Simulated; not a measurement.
# BRh3Dy, PBE: a self-consistent calculation at fixed positions

Program: an electronic-structure code (development build), plane waves with its own PAW datasets. The cell is strained, with displaced atoms. It was generated, and needn't be a real material.

## Input

Lengths are in Å, energies in eV and positions fractional. Keys for the starting density, mixing and convergence are left out.

```yaml
crystal:
  lattice:
    - [4.188881, -0.018487, 0.004294]
    - [-0.018487, 4.230948, -0.03017]
    - [0.004294, -0.03017, 4.220752]
  atoms:
    - { symbol: B, position: [0.508303, 0.510609, 0.532559] }
    - { symbol: Rh, position: [0.986489, 0.542409, 0.560817], spin: 1.0 }
    - { symbol: Rh, position: [0.480661, 0.07346, 0.494137], spin: -1.0 }
    - { symbol: Rh, position: [0.505665, 0.482129, 0.973016], spin: 1.0 }
    - { symbol: Dy, position: [0.970572, 0.989468, 0.00014], spin: -5.0 }
kpoints:
  mp_grid: { grid: [4, 4, 4], shift: [0.5, 0.5, 0.0] }
magnetization:
  spin_polarized: true
scf:
  occupations: { method: fermi_dirac }
hamiltonian:
  pseudopotentials: { kind: paw }
  xc: pbe
basis:
  ecutwfc: 420
```

## Result

- Free energy: -29972.1247 eV per cell, -5994.4249 eV per atom (its zero depends on the PAW datasets)
- Energy extrapolated to zero smearing: -29971.9933 eV per cell
- Valence electrons: 74
- k-points at the start of the run: 32
- Spin: collinear
- Total spin moment of the cell: about -5.1 μB

Electrons near each atom are the smooth valence density's integral over a sphere (radii in Å: B 1.15, Rh 1.40, Dy 1.40). The spheres may overlap, only waves up to 11 Å⁻¹ are summed, and the values aren't ionic charges. The spin moments are the program's own, from other spheres that don't overlap.

| Atom | Electrons | Spin moment, μB |
|---|---|---|
| B 1 | 3.78 | 0.00 |
| Rh 2 | 16.53 | -0.08 |
| Rh 3 | 16.57 | -0.06 |
| Rh 4 | 16.61 | -0.06 |
| Dy 5 | 17.94 | -4.83 |

Long-wave Fourier components of the smooth valence density, as its integral over the cell times exp(-iG·r), in electrons:

| h k l | d, Å | Re | Im |
|---|---|---|---|
| 0 1 0 | 4.231 | -0.87 | -2.80 |
| 0 0 1 | 4.220 | 0.83 | 7.18 |
| 1 0 0 | 4.189 | -0.17 | 2.93 |
| 0 1 -1 | 3.009 | 4.43 | 8.12 |
| 1 -1 0 | 2.990 | 5.41 | -9.72 |
| 1 0 1 | 2.976 | 3.32 | 5.27 |
| 1 0 -1 | 2.970 | 4.25 | 0.80 |
| 0 1 1 | 2.967 | 2.27 | -4.53 |
| 1 1 0 | 2.964 | 3.51 | 9.25 |
| 1 -1 1 | 2.453 | 34.2 | 6.56 |
| 1 1 -1 | 2.435 | 34.5 | 0.18 |
| 1 -1 -1 | 2.426 | 31.5 | 8.66 |
| 1 1 1 | 2.416 | 33.1 | -2.20 |
| 0 2 0 | 2.115 | 27.2 | -6.74 |

This state isn't known to be the ground state. An open f shell has many self-consistent states, and a run often ends in a higher one.
